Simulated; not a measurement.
# SbS3Na3, r2SCAN0: a self-consistent calculation at fixed positions

Program: an electronic-structure code (development build), plane waves with its own PAW datasets. The cell is a crystal's, with a point defect. It was generated, and needn't be a real material.

## Input

Lengths are in Å, energies in eV and positions fractional. Keys for the starting density, mixing and convergence are left out.

```yaml
crystal:
  lattice:
    - [-3.647854, 3.650035, 3.529117]
    - [3.616379, -3.716728, 3.564335]
    - [3.586081, 3.654955, -3.59581]
  atoms:
    - { symbol: Sb, position: [0.996997, 0.977073, 0.982795] }
    - { symbol: S, position: [0.340842, 0.372713, 0.370753] }
    - { symbol: S, position: [0.618764, 0.011703, 0.995102] }
    - { symbol: S, position: [0.999742, 0.007726, 0.627828] }
    - { symbol: Na, position: [0.985021, 0.479746, 0.486503] }
    - { symbol: Na, position: [0.495131, 0.002259, 0.498021] }
    - { symbol: Na, position: [0.517591, 0.513027, 0.023667] }
kpoints:
  mp_grid: { grid: [2, 2, 2], shift: [0, 0, 0] }
magnetization:
  spin_polarized: false
scf:
  occupations: { method: gaussian, width: 0.0201 }
hamiltonian:
  pseudopotentials: { kind: paw }
  xc: r2scan0
basis:
  ecutwfc: 500
```

## Result

The hybrid ran on the mesh above. Its free energy and density were then corrected to a 4×4×4 mesh, by adding the change that an r2SCAN run showed between the two meshes.

- Free energy: -13687.2604 eV per cell, -1955.3229 eV per atom (its zero depends on the PAW datasets)
- Valence electrons: 60
- k-points at the start of the run: 8
- Spin: not polarised

Electrons near each atom are the smooth valence density's integral over a sphere (radii in Å: Sb 1.40, S 1.32, Na 1.40). The spheres may overlap, only waves up to 11 Å⁻¹ are summed, and the values aren't ionic charges.

| Atom | Electrons |
|---|---|
| Sb 1 | 13.24 |
| S 2 | 5.39 |
| S 3 | 5.31 |
| S 4 | 5.40 |
| Na 5 | 8.20 |
| Na 6 | 8.15 |
| Na 7 | 8.16 |

Long-wave Fourier components of the smooth valence density, as the integral over the cell of the density times exp(-iG·r), in electrons:

| h k l | d, Å | Re | Im |
|---|---|---|---|
| 1 -1 0 | 5.172 | 9.83 | 2.30 |
| 0 1 -1 | 5.136 | 10.3 | -3.29 |
| 0 0 1 | 5.084 | 2.31 | -0.50 |
| 1 0 -1 | 5.076 | 2.15 | -0.49 |
| 1 0 0 | 5.041 | 2.91 | 0.84 |
| 0 1 0 | 5.030 | 10.2 | -2.62 |
| 1 -1 1 | 3.652 | 24.0 | 0.76 |
| 1 -1 -1 | 3.601 | 23.1 | -0.54 |
| 1 1 -1 | 3.546 | 24.4 | -1.26 |
| 1 -2 1 | 2.991 | 0.23 | 3.76 |
| 0 1 -2 | 2.966 | 2.98 | 2.47 |
| 2 -1 0 | 2.963 | 4.12 | -4.99 |
| 1 -2 0 | 2.956 | -0.18 | -1.04 |
| 2 -1 -1 | 2.956 | 2.88 | -6.36 |

This state isn't known to be the ground state.
